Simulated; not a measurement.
# Pt4Sb8, a composed functional: a self-consistent calculation at fixed positions

Program: an electronic-structure code (development build), plane waves with its own PAW datasets. The cell is a known structure type with other elements put in, at an estimated volume, with no exact symmetry. It was generated, and needn't be a real material.

## Input

Lengths are in Å, energies in eV and positions fractional. Keys for the starting density, mixing and convergence are left out.

```yaml
crystal:
  lattice:
    - [6.36968255, -0.06342924, -0.03310915]
    - [-0.06342924, 6.58492315, 0.10184332]
    - [-0.03310915, 0.10184332, 6.26361597]
  atoms:
    - { symbol: Pt, position: [0.009578, 0.05991, 0.999542] }
    - { symbol: Pt, position: [0.496691, 0.989437, 0.513352] }
    - { symbol: Pt, position: [0.500797, 0.480809, 0.015211] }
    - { symbol: Pt, position: [0.992532, 0.467307, 0.478371] }
    - { symbol: Sb, position: [0.361507, 0.328223, 0.389683] }
    - { symbol: Sb, position: [0.096547, 0.572095, 0.912282] }
    - { symbol: Sb, position: [0.889078, 0.115225, 0.654691] }
    - { symbol: Sb, position: [0.5931, 0.854355, 0.130026] }
    - { symbol: Sb, position: [0.58493, 0.630523, 0.613481] }
    - { symbol: Sb, position: [0.888821, 0.375973, 0.141678] }
    - { symbol: Sb, position: [0.110773, 0.865975, 0.404155] }
    - { symbol: Sb, position: [0.384753, 0.081033, 0.904609] }
kpoints:
  mp_grid: { grid: [3, 3, 3], shift: [0.0, 0.0, 0.0] }
magnetization:
  spin_polarized: false
scf:
  occupations: { method: fermi_dirac }
  lower_state_search: "off"
hamiltonian:
  pseudopotentials: { kind: paw }
  xc:
    exchange: { pbe: { weight: 1.0, kappa: 1.175, mu: 0.1795 } }
    correlation: pbesol
basis:
  ecutwfc: 420
```

## Result

- Free energy: -101626.5862 eV per cell, -8468.8822 eV per atom (its zero depends on the PAW datasets)
- Energy extrapolated to zero smearing: -101626.5150 eV per cell
- Valence electrons: 192
- k-points at the start of the run: 14
- Spin: not polarised

Electrons near each atom are the smooth valence density's integral over a sphere (radii in Å: Pt 1.40, Sb 1.40). The spheres may overlap, only waves up to 11 Å⁻¹ are summed, and the values aren't ionic charges.

| Atom | Electrons |
|---|---|
| Pt 1 | 17.42 |
| Pt 2 | 17.34 |
| Pt 3 | 17.12 |
| Pt 4 | 17.33 |
| Sb 5 | 13.31 |
| Sb 6 | 13.36 |
| Sb 7 | 13.47 |
| Sb 8 | 13.35 |
| Sb 9 | 13.21 |
| Sb 10 | 13.86 |
| Sb 11 | 13.19 |
| Sb 12 | 13.46 |

Long-wave Fourier components of the smooth valence density, as its integral over the cell times exp(-iG·r), in electrons:

| h k l | d, Å | Re | Im |
|---|---|---|---|
| 0 1 0 | 6.582 | 1.00 | -10.4 |
| 1 0 0 | 6.369 | 0.40 | -4.24 |
| 0 0 1 | 6.261 | 1.17 | -4.17 |
| 1 -1 0 | 4.622 | -3.72 | 9.67 |
| 0 1 1 | 4.609 | -3.70 | 1.57 |
| 1 1 0 | 4.533 | -8.60 | -16.0 |
| 1 0 -1 | 4.487 | 2.46 | 1.16 |
| 0 1 -1 | 4.466 | -2.54 | -12.5 |
| 1 0 1 | 4.442 | -0.46 | -0.74 |
| 1 -1 -1 | 3.772 | 20.1 | 1.04 |
| 1 1 1 | 3.697 | 16.0 | 2.21 |
| 1 -1 1 | 3.667 | 10.5 | 4.69 |
| 1 1 -1 | 3.647 | 16.4 | -8.94 |
| 0 2 0 | 3.291 | 45.3 | 2.59 |

This state isn't known to be the ground state.
